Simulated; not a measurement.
# CaTiO3, a composed functional: a self-consistent calculation at fixed positions

Program: an electronic-structure code (development build), plane waves with its own PAW datasets. The cell matches entry 1011211 of the Crystallography Open Database, at 1.005 times its volume per atom.

## Input

Lengths are in Å, energies in eV and positions fractional. Keys for the starting density, mixing and convergence are left out.

```yaml
crystal:
  lattice:
    - [3.80096328, 0.0, 0.0]
    - [0.0, 3.80096328, 0.0]
    - [0.0, 0.0, 3.80096328]
  atoms:
    - { symbol: Ca, position: [0.0, 0.0, 0.0] }
    - { symbol: Ti, position: [0.5, 0.5, 0.5] }
    - { symbol: O, position: [0.5, 0.5, 0.0] }
    - { symbol: O, position: [0.0, 0.5, 0.5] }
    - { symbol: O, position: [0.5, 0.0, 0.5] }
kpoints:
  mp_grid: { grid: [5, 5, 5], shift: [0.0, 0.0, 0.0] }
magnetization:
  spin_polarized: false
scf:
  occupations: { method: fermi_dirac, width: 0.0239 }
  lower_state_search: "off"
hamiltonian:
  pseudopotentials: { kind: paw }
  xc: { exchange: r2scan, correlation: pbesol }
basis:
  ecutwfc: 500
```

## Result

- Free energy: -6052.1721 eV per cell, -1210.4344 eV per atom (its zero depends on the PAW datasets)
- Energy extrapolated to zero smearing: -6052.1721 eV per cell
- Valence electrons: 40
- k-points at the start of the run: 10
- Spin: not polarised

Electrons near each atom are the smooth valence density's integral over a sphere (radii in Å: Ca 1.40, Ti 1.40, O 0.95). The spheres may overlap, only waves up to 11 Å⁻¹ are summed, and the values aren't ionic charges.

| Atom | Electrons |
|---|---|
| Ca 1 | 8.34 |
| Ti 2 | 12.54 |
| O 3 | 5.84 |
| O 4 | 5.84 |
| O 5 | 5.84 |

Long-wave Fourier components of the smooth valence density, as its integral over the cell times exp(-iG·r), in electrons:

| h k l | d, Å | Re | Im |
|---|---|---|---|
| 0 0 1 | 3.801 | -6.88 | 0.00 |
| 0 1 0 | 3.801 | -6.88 | 0.00 |
| 1 0 0 | 3.801 | -6.88 | 0.00 |
| 0 1 1 | 2.688 | 7.34 | 0.00 |
| 0 1 -1 | 2.688 | 7.34 | 0.00 |
| 1 0 1 | 2.688 | 7.34 | 0.00 |
| 1 0 -1 | 2.688 | 7.34 | 0.00 |
| 1 1 0 | 2.688 | 7.34 | 0.00 |
| 1 -1 0 | 2.688 | 7.34 | 0.00 |
| 1 1 1 | 2.195 | 9.15 | 0.00 |
| 1 1 -1 | 2.195 | 9.15 | 0.00 |
| 1 -1 1 | 2.195 | 9.15 | 0.00 |
| 1 -1 -1 | 2.195 | 9.15 | 0.00 |
| 0 0 2 | 1.901 | 16.3 | 0.00 |

This state isn't known to be the ground state.
